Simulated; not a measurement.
# PtCd3N, r2SCAN with spin-orbit coupling: a self-consistent calculation at fixed positions

Program: an electronic-structure code (development build), plane waves with its own PAW datasets. The cell is a known structure type with other elements put in, then strained and with its atoms displaced. It was generated, and needn't be a real material.

## Input

Lengths are in Å, energies in eV and positions fractional. Keys for the starting density, mixing and convergence are left out.

```yaml
crystal:
  lattice:
    - [4.64069, 0.01127, 0.042825]
    - [0.01127, 4.594791, -0.020895]
    - [0.042825, -0.020895, 4.648231]
  atoms:
    - { symbol: Pt, position: [0.929473, 0.963962, 0.013799] }
    - { symbol: Cd, position: [0.980788, 0.440587, 0.493193] }
    - { symbol: Cd, position: [0.509547, 0.960624, 0.470971] }
    - { symbol: Cd, position: [0.48097, 0.473325, 0.009931] }
    - { symbol: "N", position: [0.490359, 0.395996, 0.490781] }
kpoints:
  mp_grid: { grid: [4, 4, 4], shift: [0.0, 0.5, 0.0] }
magnetization:
  noncollinear: true
  spin_orbit: true
scf:
  occupations: { method: fermi_dirac, width: 0.0376 }
hamiltonian:
  pseudopotentials: { kind: paw_fr }
  xc: r2scan
basis:
  ecutwfc: 500
```

## Result

- Free energy: -37674.6341 eV per cell, -7534.9268 eV per atom (its zero depends on the PAW datasets)
- Energy extrapolated to zero smearing: -37674.6265 eV per cell
- Valence electrons: 83
- k-points at the start of the run: 32
- Spin: spinor wavefunctions, with every site's spin moment under 0.01 μB

Electrons near each atom are the smooth valence density's integral over a sphere (radii in Å: Pt 1.40, Cd 1.40, N 1.02). The spheres may overlap, only waves up to 11 Å⁻¹ are summed, and the values aren't ionic charges.

| Atom | Electrons |
|---|---|
| Pt 1 | 16.78 |
| Cd 2 | 18.63 |
| Cd 3 | 18.83 |
| Cd 4 | 18.64 |
| N 5 | 4.76 |

Long-wave Fourier components of the smooth valence density, as its integral over the cell times exp(-iG·r), in electrons:

| h k l | d, Å | Re | Im |
|---|---|---|---|
| 0 0 1 | 4.647 | -6.17 | -6.29 |
| 1 0 0 | 4.640 | -7.77 | 7.02 |
| 0 1 0 | 4.595 | -5.01 | -4.09 |
| 1 0 1 | 3.314 | 0.63 | 3.20 |
| 0 1 -1 | 3.282 | -0.32 | 6.19 |
| 1 1 0 | 3.273 | -0.84 | 4.38 |
| 1 -1 0 | 3.257 | 1.43 | 7.65 |
| 1 0 -1 | 3.254 | -0.55 | -1.08 |
| 0 1 1 | 3.253 | 0.39 | 2.35 |
| 1 -1 1 | 2.692 | 43.8 | -2.66 |
| 1 1 1 | 2.684 | 40.2 | 16.8 |
| 1 1 -1 | 2.668 | 39.6 | 14.4 |
| 1 -1 -1 | 2.643 | 41.4 | -4.44 |
| 0 0 2 | 2.324 | 42.5 | 2.36 |

This state isn't known to be the ground state.
